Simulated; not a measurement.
# O, a composed functional: a self-consistent calculation at fixed positions

Program: an electronic-structure code (development build), plane waves with its own PAW datasets. The system is an isolated atom, molecule or cluster in a periodic box.

## Input

Lengths are in Å, energies in eV and positions fractional. Keys for the starting density, mixing and convergence are left out.

```yaml
crystal:
  lattice:
    - [11.753178, 0.0, 0.0]
    - [0.0, 10.314651, 0.0]
    - [0.0, 0.0, 8.315015]
  atoms:
    - { symbol: O, position: [0.49691, 0.938733, 0.320439] }
kpoints:
  mp_grid: { grid: [1, 1, 1], shift: [0.0, 0.0, 0.0] }
magnetization:
  spin_polarized: false
scf:
  occupations: { method: cold, width: 0.0249 }
  lower_state_search: "off"
hamiltonian:
  pseudopotentials: { kind: paw }
  xc: { exchange: { pbe: 0.45, b88: 0.55 }, correlation: pbesol }
basis:
  ecutwfc: 420
```

## Result

- Free energy: -561.9513 eV per cell, -561.9513 eV per atom (its zero depends on the PAW datasets)
- Energy extrapolated to zero smearing: -561.9452 eV per cell
- Valence electrons: 6
- k-points at the start of the run: 1
- Spin: not polarised

Electrons near each atom are the smooth valence density's integral over a sphere (radii in Å: O 0.95). The spheres may overlap, only waves up to 11 Å⁻¹ are summed, and the values aren't ionic charges.

| Atom | Electrons |
|---|---|
| O 1 | 5.01 |

Long-wave Fourier components of the smooth valence density, as its integral over the cell times exp(-iG·r), in electrons:

| h k l | d, Å | Re | Im |
|---|---|---|---|
| 1 0 0 | 11.753 | -5.85 | -0.11 |
| 0 1 0 | 10.315 | 5.38 | 2.18 |
| 0 0 1 | 8.315 | -2.44 | -5.15 |
| 1 1 0 | 7.753 | -5.20 | -2.23 |
| 1 -1 0 | 7.753 | -5.29 | 2.02 |
| 1 0 1 | 6.788 | 2.28 | 5.07 |
| 1 0 -1 | 6.788 | 2.48 | -4.98 |
| 0 1 1 | 6.473 | -0.32 | -5.51 |
| 0 1 -1 | 6.473 | -4.06 | 3.74 |
| 2 0 0 | 5.877 | 5.42 | 0.21 |
| 1 1 1 | 5.670 | 0.21 | 5.38 |
| 1 1 -1 | 5.670 | 4.03 | -3.57 |
| 1 -1 1 | 5.670 | 3.89 | 3.72 |
| 1 -1 -1 | 5.670 | 0.41 | -5.37 |

This state isn't known to be the ground state.
